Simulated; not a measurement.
# F6K2Ru, LDA: a self-consistent calculation at fixed positions

Program: an electronic-structure code (development build), plane waves with its own PAW datasets. The cell is a known structure type with other elements put in, then strained and with its atoms displaced. It was generated, and needn't be a real material.

## Input

Lengths are in Å, energies in eV and positions fractional. Keys for the starting density, mixing and convergence are left out.

```yaml
crystal:
  lattice:
    - [5.56203, 0.001801, -0.041243]
    - [-2.779455, 4.848277, 0.000966]
    - [-0.033133, -0.018234, 4.503231]
  atoms:
    - { symbol: F, position: [0.15418, 0.833088, 0.238978] }
    - { symbol: F, position: [0.160699, 0.321691, 0.23242] }
    - { symbol: F, position: [0.66261, 0.835448, 0.224767] }
    - { symbol: F, position: [0.837634, 0.150112, 0.767567] }
    - { symbol: F, position: [0.309899, 0.174079, 0.739045] }
    - { symbol: F, position: [0.812239, 0.676568, 0.759124] }
    - { symbol: K, position: [0.324465, 0.661285, 0.69536] }
    - { symbol: K, position: [0.666417, 0.332832, 0.267119] }
    - { symbol: Ru, position: [0.990644, 0.009092, 0.983297], spin: 2.0 }
kpoints:
  mp_grid: { grid: [4, 4, 4], shift: [0.5, 0.0, 0.5] }
magnetization:
  spin_polarized: true
scf:
  occupations: { method: fermi_dirac, width: 0.1167 }
hamiltonian:
  pseudopotentials: { kind: paw }
  xc: lda
basis:
  ecutwfc: 420
```

## Result

- Free energy: -13517.0810 eV per cell, -1501.8979 eV per atom (its zero depends on the PAW datasets)
- Energy extrapolated to zero smearing: -13516.9827 eV per cell
- Valence electrons: 76
- k-points at the start of the run: 32
- Spin: collinear
- Total spin moment of the cell: about 2.0 μB

Electrons near each atom are the smooth valence density's integral over a sphere (radii in Å: F 0.96, K 1.40, Ru 1.40). The spheres may overlap, only waves up to 11 Å⁻¹ are summed, and the values aren't ionic charges. The spin moments are the program's own, from other spheres that don't overlap.

| Atom | Electrons | Spin moment, μB |
|---|---|---|
| F 1 | 6.68 | 0.07 |
| F 2 | 6.72 | 0.07 |
| F 3 | 6.69 | 0.05 |
| F 4 | 6.83 | 0.12 |
| F 5 | 6.70 | 0.06 |
| F 6 | 6.71 | 0.07 |
| K 7 | 7.86 | 0.00 |
| K 8 | 7.84 | 0.00 |
| Ru 9 | 16.48 | 0.91 |

Long-wave Fourier components of the smooth valence density, as its integral over the cell times exp(-iG·r), in electrons:

| h k l | d, Å | Re | Im |
|---|---|---|---|
| 0 1 0 | 4.849 | 13.1 | -0.60 |
| 1 0 0 | 4.826 | 13.1 | 0.67 |
| 1 -1 0 | 4.823 | 15.1 | 2.91 |
| 0 0 1 | 4.503 | 11.9 | 0.90 |
| 1 0 -1 | 3.320 | 12.1 | 1.67 |
| 0 1 -1 | 3.313 | 11.6 | -2.10 |
| 1 -1 -1 | 3.306 | 12.7 | -1.59 |
| 0 1 1 | 3.286 | 11.9 | 0.21 |
| 1 -1 1 | 3.277 | 10.3 | 5.00 |
| 1 0 1 | 3.265 | 11.5 | 3.99 |
| 1 1 0 | 2.796 | 7.75 | -0.26 |
| 1 -2 0 | 2.794 | 7.80 | 3.03 |
| 2 -1 0 | 2.781 | 7.69 | 1.51 |
| 0 2 0 | 2.425 | -10.9 | -1.19 |

This state isn't known to be the ground state.
